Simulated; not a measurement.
# CdGe, r2SCAN: a self-consistent calculation at fixed positions

Program: an electronic-structure code (development build), plane waves with its own PAW datasets. The cell is a known structure type with other elements put in, at an estimated volume. It was generated, and needn't be a real material.

## Input

Lengths are in Å, energies in eV and positions fractional. Keys for the starting density, mixing and convergence are left out.

```yaml
crystal:
  lattice:
    - [3.780305, 0.0, 0.0]
    - [0.0, 3.780305, 0.0]
    - [0.0, 0.0, 3.780305]
  atoms:
    - { symbol: Cd, position: [0.0, 0.0, 0.0] }
    - { symbol: Ge, position: [0.5, 0.5, 0.5] }
kpoints:
  mp_grid: { grid: [5, 5, 5], shift: [0.5, 0.5, 0.5] }
magnetization:
  spin_polarized: false
scf:
  occupations: { method: fermi_dirac }
  lower_state_search: "off"
hamiltonian:
  pseudopotentials: { kind: paw }
  xc: r2scan
basis:
  ecutwfc: 500
```

## Result

- Free energy: -12569.9382 eV per cell, -6284.9691 eV per atom (its zero depends on the PAW datasets)
- Energy extrapolated to zero smearing: -12569.9088 eV per cell
- Valence electrons: 34
- k-points at the start of the run: 10
- Spin: not polarised

Electrons near each atom are the smooth valence density's integral over a sphere (radii in Å: Cd 1.40, Ge 1.40). The spheres may overlap, only waves up to 11 Å⁻¹ are summed, and the values aren't ionic charges.

| Atom | Electrons |
|---|---|
| Cd 1 | 18.52 |
| Ge 2 | 12.47 |

Long-wave Fourier components of the smooth valence density, as its integral over the cell times exp(-iG·r), in electrons:

| h k l | d, Å | Re | Im |
|---|---|---|---|
| 0 0 1 | 3.780 | 4.51 | 0.00 |
| 0 1 0 | 3.780 | 4.51 | 0.00 |
| 1 0 0 | 3.780 | 4.51 | 0.00 |
| 0 1 1 | 2.673 | 21.3 | 0.00 |
| 0 1 -1 | 2.673 | 21.3 | 0.00 |
| 1 0 1 | 2.673 | 21.3 | 0.00 |
| 1 0 -1 | 2.673 | 21.3 | 0.00 |
| 1 1 0 | 2.673 | 21.3 | 0.00 |
| 1 -1 0 | 2.673 | 21.3 | 0.00 |
| 1 1 1 | 2.183 | 2.49 | 0.00 |
| 1 1 -1 | 2.183 | 2.49 | 0.00 |
| 1 -1 1 | 2.183 | 2.49 | 0.00 |
| 1 -1 -1 | 2.183 | 2.49 | 0.00 |
| 0 0 2 | 1.890 | 15.6 | 0.00 |

This state isn't known to be the ground state.
